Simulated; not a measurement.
# Ni3Al3Tb3, r2SCAN: a self-consistent calculation at fixed positions

Program: an electronic-structure code (development build), plane waves with its own PAW datasets. The cell is strained, with displaced atoms. It was generated, and needn't be a real material.

## Input

Lengths are in Å, energies in eV and positions fractional. Keys for the starting density, mixing and convergence are left out.

```yaml
crystal:
  lattice:
    - [7.024704, -0.016482, -0.046203]
    - [-3.526626, 6.082879, 0.061936]
    - [-0.026619, 0.025835, 4.023928]
  atoms:
    - { symbol: Ni, position: [0.019685, 0.018674, 0.465713] }
    - { symbol: Al, position: [0.253993, 0.028245, 0.95831] }
    - { symbol: Al, position: [0.724291, 0.727789, 0.101569] }
    - { symbol: Al, position: [0.954162, 0.220839, 0.971727] }
    - { symbol: Ni, position: [0.284985, 0.653147, 0.995935] }
    - { symbol: Ni, position: [0.642037, 0.33508, 0.018926] }
    - { symbol: Tb, position: [0.544895, 0.029764, 0.420774] }
    - { symbol: Tb, position: [0.429972, 0.460533, 0.571072] }
    - { symbol: Tb, position: [0.979263, 0.501612, 0.559624] }
kpoints:
  mp_grid: { grid: [3, 3, 5], shift: [0.0, 0.5, 0.5] }
magnetization:
  spin_polarized: false
scf:
  occupations: { method: fermi_dirac }
  lower_state_search: standard
hamiltonian:
  pseudopotentials: { kind: paw }
  xc: r2scan
basis:
  ecutwfc: 500
```

## Result

- Free energy: -49012.8986 eV per cell, -5445.8776 eV per atom (its zero depends on the PAW datasets)
- Energy extrapolated to zero smearing: -49012.7218 eV per cell
- Valence electrons: 120
- k-points at the start of the run: 23
- Spin: not polarised

Electrons near each atom are the smooth valence density's integral over a sphere (radii in Å: Ni 1.38, Al 1.40, Tb 1.40). The spheres may overlap, only waves up to 11 Å⁻¹ are summed, and the values aren't ionic charges.

| Atom | Electrons |
|---|---|
| Ni 1 | 17.55 |
| Al 2 | 2.17 |
| Al 3 | 2.07 |
| Al 4 | 2.23 |
| Ni 5 | 17.65 |
| Ni 6 | 17.88 |
| Tb 7 | 16.96 |
| Tb 8 | 16.95 |
| Tb 9 | 17.00 |

Long-wave Fourier components of the smooth valence density, as its integral over the cell times exp(-iG·r), in electrons:

| h k l | d, Å | Re | Im |
|---|---|---|---|
| 1 -1 0 | 6.093 | -14.8 | -1.00 |
| 0 1 0 | 6.074 | -15.5 | -9.96 |
| 1 0 0 | 6.069 | -10.3 | -5.11 |
| 0 0 1 | 4.023 | -18.9 | -0.41 |
| 1 -2 0 | 3.515 | 29.7 | 5.86 |
| 2 -1 0 | 3.512 | 28.7 | -4.21 |
| 1 1 0 | 3.501 | 27.1 | 14.6 |
| 1 -1 -1 | 3.385 | -15.1 | -7.75 |
| 0 1 1 | 3.374 | -18.2 | -12.3 |
| 1 0 -1 | 3.361 | -21.6 | -4.47 |
| 1 0 1 | 3.346 | -10.9 | 2.66 |
| 0 1 -1 | 3.335 | -15.6 | 23.3 |
| 1 -1 1 | 3.330 | -18.5 | -0.72 |
| 2 -2 0 | 3.046 | 35.3 | 0.30 |

This state isn't known to be the ground state.
